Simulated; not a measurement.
# Te6Ta4, BLYP: a self-consistent calculation at fixed positions

Program: an electronic-structure code (development build), plane waves with its own PAW datasets. The cell is a slab in vacuum. It was generated, and needn't be a real material.

## Input

Lengths are in Å, energies in eV and positions fractional. Keys for the starting density, mixing and convergence are left out.

```yaml
crystal:
  lattice:
    - [7.447195, 0.0, 0.0]
    - [0.723917, 10.407988, 0.0]
    - [0.0, 0.0, 11.120352]
  atoms:
    - { symbol: Te, position: [0.218726, 0.963748, 0.038837] }
    - { symbol: Te, position: [0.644679, 0.990144, 0.268205] }
    - { symbol: Ta, position: [0.067887, 0.371443, 0.094184] }
    - { symbol: Ta, position: [0.874379, 0.579211, 0.239023] }
    - { symbol: Ta, position: [0.929798, 0.839442, 0.131603] }
    - { symbol: Ta, position: [0.979374, 0.113666, 0.183992] }
    - { symbol: Te, position: [0.625045, 0.693229, 0.054931] }
    - { symbol: Te, position: [0.279673, 0.229223, 0.264513] }
    - { symbol: Te, position: [0.186964, 0.613679, 0.121132] }
    - { symbol: Te, position: [0.706406, 0.327902, 0.176083] }
kpoints:
  mp_grid: { grid: [3, 2, 1], shift: [0.0, 0.0, 0.0] }
magnetization:
  spin_polarized: false
scf:
  occupations: { method: fermi_dirac }
  lower_state_search: "off"
hamiltonian:
  pseudopotentials: { kind: paw }
  xc: blyp
basis:
  ecutwfc: 420
```

## Result

- Free energy: -81803.0290 eV per cell, -8180.3029 eV per atom (its zero depends on the PAW datasets)
- Energy extrapolated to zero smearing: -81802.8311 eV per cell
- Valence electrons: 148
- k-points at the start of the run: 4
- Spin: not polarised

Electrons near each atom are the smooth valence density's integral over a sphere (radii in Å: Te 1.40, Ta 1.40). The spheres may overlap, only waves up to 11 Å⁻¹ are summed, and the values aren't ionic charges.

| Atom | Electrons |
|---|---|
| Te 1 | 14.12 |
| Te 2 | 14.02 |
| Ta 3 | 10.99 |
| Ta 4 | 10.95 |
| Ta 5 | 10.93 |
| Ta 6 | 10.98 |
| Te 7 | 14.04 |
| Te 8 | 14.12 |
| Te 9 | 14.20 |
| Te 10 | 14.09 |

Long-wave Fourier components of the smooth valence density, as its integral over the cell times exp(-iG·r), in electrons:

| h k l | d, Å | Re | Im |
|---|---|---|---|
| 0 0 1 | 11.120 | 68.2 | -103 |
| 0 1 0 | 10.408 | 4.81 | -0.53 |
| 0 1 1 | 7.599 | -15.5 | 13.2 |
| 0 1 -1 | 7.599 | 8.30 | 17.8 |
| 1 0 0 | 7.429 | 22.6 | 3.59 |
| 1 1 0 | 6.255 | -15.2 | -6.22 |
| 1 0 1 | 6.178 | 26.5 | -23.2 |
| 1 0 -1 | 6.178 | 6.16 | 10.1 |
| 1 -1 0 | 5.858 | 4.67 | -2.24 |
| 0 0 2 | 5.560 | -25.8 | -62.6 |
| 1 1 1 | 5.452 | 13.9 | -0.97 |
| 1 1 -1 | 5.452 | -0.25 | -30.0 |
| 0 2 0 | 5.204 | -1.24 | -5.88 |
| 1 -1 1 | 5.183 | 3.29 | -2.05 |

This state isn't known to be the ground state.
